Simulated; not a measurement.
# Te4ZrC2, a composed functional: a self-consistent calculation at fixed positions

Program: an electronic-structure code (development build), plane waves with its own PAW datasets. The cell is a known structure type with other elements put in, at an estimated volume, with no exact symmetry. It was generated, and needn't be a real material.

## Input

Lengths are in Å, energies in eV and positions fractional. Keys for the starting density, mixing and convergence are left out.

```yaml
crystal:
  lattice:
    - [0.09034554, 5.88391546, -0.07501803]
    - [5.87123834, 0.09034554, -0.09119042]
    - [3.07340747, 3.06332137, -6.01701736]
  atoms:
    - { symbol: Te, position: [0.403268, 0.381454, 0.735058] }
    - { symbol: Te, position: [0.605418, 0.113271, 0.25935] }
    - { symbol: Te, position: [0.882702, 0.878004, 0.773387] }
    - { symbol: Te, position: [0.138871, 0.642174, 0.230128] }
    - { symbol: Zr, position: [0.973963, 0.979172, 0.031764] }
    - { symbol: C, position: [0.771, 0.254909, 0.485201] }
    - { symbol: C, position: [0.512881, 0.535241, 0.982849] }
kpoints:
  mp_grid: { grid: [4, 4, 3], shift: [0.5, 0.0, 0.0] }
magnetization:
  spin_polarized: false
scf:
  occupations: { method: fermi_dirac }
  lower_state_search: "off"
hamiltonian:
  pseudopotentials: { kind: paw }
  xc: { exchange: { slater: 0.86, b88: 0.14 }, correlation: lda }
basis:
  ecutwfc: 420
```

## Result

- Free energy: -32019.9816 eV per cell, -4574.2831 eV per atom (its zero depends on the PAW datasets)
- Energy extrapolated to zero smearing: -32019.9563 eV per cell
- Valence electrons: 84
- k-points at the start of the run: 24
- Spin: not polarised

Electrons near each atom are the smooth valence density's integral over a sphere (radii in Å: Te 1.40, Zr 1.40, C 1.06). The spheres may overlap, only waves up to 11 Å⁻¹ are summed, and the values aren't ionic charges.

| Atom | Electrons |
|---|---|
| Te 1 | 14.01 |
| Te 2 | 14.16 |
| Te 3 | 14.17 |
| Te 4 | 14.27 |
| Zr 5 | 10.66 |
| C 6 | 3.12 |
| C 7 | 3.17 |

Long-wave Fourier components of the smooth valence density, as its integral over the cell times exp(-iG·r), in electrons:

| h k l | d, Å | Re | Im |
|---|---|---|---|
| 0 0 1 | 5.930 | 11.1 | -1.96 |
| 0 1 1 | 5.324 | 7.91 | 4.91 |
| 1 0 1 | 5.321 | 6.79 | -2.55 |
| 1 0 0 | 5.217 | 3.30 | 4.33 |
| 0 1 0 | 5.196 | 7.37 | 0.53 |
| 1 1 1 | 4.217 | 8.28 | 5.23 |
| 1 -1 0 | 4.092 | 7.76 | -1.84 |
| 1 1 2 | 3.503 | 9.45 | -42.5 |
| 1 -1 -1 | 3.374 | 10.4 | -39.7 |
| 1 1 0 | 3.374 | 14.3 | 41.5 |
| 1 -1 1 | 3.362 | 12.3 | 40.2 |
| 0 1 2 | 3.326 | 2.72 | 0.87 |
| 1 0 2 | 3.319 | 0.84 | 2.14 |
| 1 0 -1 | 3.244 | 8.78 | 0.12 |

This state isn't known to be the ground state.
